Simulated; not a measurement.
# Pd5I2Al, a composed functional: a self-consistent calculation at fixed positions

Program: an electronic-structure code (development build), plane waves with its own PAW datasets. The cell is disordered. It was generated, and needn't be a real material.

## Input

Lengths are in Å, energies in eV and positions fractional. Keys for the starting density, mixing and convergence are left out.

```yaml
crystal:
  lattice:
    - [6.157655, -0.071453, 0.210534]
    - [-0.634217, 6.309658, 0.663763]
    - [0.145806, 0.383413, 4.262779]
  atoms:
    - { symbol: Pd, position: [0.589698, 0.844233, 0.337586] }
    - { symbol: I, position: [0.1777, 0.530808, 0.605238] }
    - { symbol: I, position: [0.086928, 0.912126, 0.246119] }
    - { symbol: Pd, position: [0.442967, 0.468601, 0.104205] }
    - { symbol: Pd, position: [0.962227, 0.319541, 0.176387] }
    - { symbol: Pd, position: [0.336588, 0.081894, 0.672335] }
    - { symbol: Pd, position: [0.835419, 0.719921, 0.848031] }
    - { symbol: Al, position: [0.673, 0.386785, 0.610849] }
kpoints:
  mp_grid: { grid: [3, 3, 4], shift: [0.5, 0.5, 0.5] }
magnetization:
  spin_polarized: false
scf:
  occupations: { method: fermi_dirac }
  lower_state_search: "off"
hamiltonian:
  pseudopotentials: { kind: paw }
  xc: { exchange: { b88: 0.31, rpbe: 0.69 }, correlation: pbe }
basis:
  ecutwfc: 420
```

## Result

- Free energy: -50508.8176 eV per cell, -6313.6022 eV per atom (its zero depends on the PAW datasets)
- Energy extrapolated to zero smearing: -50508.7397 eV per cell
- Valence electrons: 127
- k-points at the start of the run: 18
- Spin: not polarised

Electrons near each atom are the smooth valence density's integral over a sphere (radii in Å: Pd 1.40, I 1.40, Al 1.40). The spheres may overlap, only waves up to 11 Å⁻¹ are summed, and the values aren't ionic charges.

| Atom | Electrons |
|---|---|
| Pd 1 | 17.10 |
| I 2 | 15.19 |
| I 3 | 15.17 |
| Pd 4 | 17.28 |
| Pd 5 | 17.25 |
| Pd 6 | 17.17 |
| Pd 7 | 17.30 |
| Al 8 | 1.95 |

Long-wave Fourier components of the smooth valence density, as its integral over the cell times exp(-iG·r), in electrons:

| h k l | d, Å | Re | Im |
|---|---|---|---|
| 0 1 0 | 6.214 | -6.04 | 12.7 |
| 1 0 0 | 6.102 | 4.77 | -12.1 |
| 1 -1 0 | 4.647 | 13.4 | 1.46 |
| 0 0 1 | 4.189 | 1.21 | -13.5 |
| 1 1 0 | 4.109 | -19.0 | -2.58 |
| 0 1 1 | 3.843 | -17.0 | -6.46 |
| 1 0 1 | 3.607 | 12.0 | 11.3 |
| 1 0 -1 | 3.318 | -1.25 | 14.5 |
| 1 1 1 | 3.261 | -1.85 | -26.1 |
| 1 -1 -1 | 3.243 | -6.35 | -4.17 |
| 0 1 -1 | 3.193 | -10.3 | -1.59 |
| 0 2 0 | 3.107 | 8.15 | 15.9 |
| 2 0 0 | 3.051 | 11.6 | 5.81 |
| 1 -1 1 | 2.995 | 38.3 | -7.48 |

This state isn't known to be the ground state.
